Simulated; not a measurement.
# Ru2HoSi2, PBE: a self-consistent calculation at fixed positions

Program: an electronic-structure code (development build), plane waves with its own PAW datasets. The cell matches entry 1539434 of the Crystallography Open Database, at 0.988 times its volume per atom.

## Input

Lengths are in Å, energies in eV and positions fractional. Keys for the starting density, mixing and convergence are left out.

```yaml
crystal:
  lattice:
    - [0.0, 4.107718, 0.0]
    - [4.107718, 0.0, 0.0]
    - [2.053859, 2.053859, -4.734234]
  atoms:
    - { symbol: Ru, position: [0.75, 0.25, 0.5] }
    - { symbol: Ru, position: [0.25, 0.75, 0.5] }
    - { symbol: Ho, position: [0.0, 0.0, 0.0] }
    - { symbol: Si, position: [0.375, 0.375, 0.25] }
    - { symbol: Si, position: [0.625, 0.625, 0.75] }
kpoints:
  mp_grid: { grid: [5, 5, 4], shift: [0.0, 0.0, 0.5] }
magnetization:
  spin_polarized: false
scf:
  occupations: { method: fermi_dirac }
  lower_state_search: "off"
hamiltonian:
  pseudopotentials: { kind: paw }
  xc: pbe
basis:
  ecutwfc: 420
```

## Result

- Free energy: -24349.9647 eV per cell, -4869.9929 eV per atom (its zero depends on the PAW datasets)
- Energy extrapolated to zero smearing: -24349.5880 eV per cell
- Valence electrons: 61
- k-points at the start of the run: 30
- Spin: not polarised

Electrons near each atom are the smooth valence density's integral over a sphere (radii in Å: Ru 1.40, Ho 1.40, Si 1.40). The spheres may overlap, only waves up to 11 Å⁻¹ are summed, and the values aren't ionic charges.

| Atom | Electrons |
|---|---|
| Ru 1 | 15.53 |
| Ru 2 | 15.53 |
| Ho 3 | 18.97 |
| Si 4 | 4.09 |
| Si 5 | 4.09 |

Long-wave Fourier components of the smooth valence density, as its integral over the cell times exp(-iG·r), in electrons:

| h k l | d, Å | Re | Im |
|---|---|---|---|
| 0 0 1 | 4.734 | -8.82 | 0.00 |
| 0 1 0 | 3.768 | 13.0 | 0.00 |
| 0 1 1 | 3.768 | 13.0 | 0.00 |
| 1 0 0 | 3.768 | 13.0 | 0.00 |
| 1 0 1 | 3.768 | 13.0 | 0.00 |
| 1 1 1 | 2.905 | -3.52 | 0.00 |
| 1 -1 0 | 2.905 | -3.52 | 0.00 |
| 0 1 2 | 2.503 | 12.6 | 0.00 |
| 0 1 -1 | 2.503 | 12.6 | 0.00 |
| 1 0 2 | 2.503 | 12.6 | 0.00 |
| 1 0 -1 | 2.503 | 12.6 | 0.00 |
| 1 1 0 | 2.476 | 27.4 | 0.00 |
| 1 1 2 | 2.476 | 27.4 | 0.00 |
| 1 -1 1 | 2.476 | 27.4 | 0.00 |

This state isn't known to be the ground state.
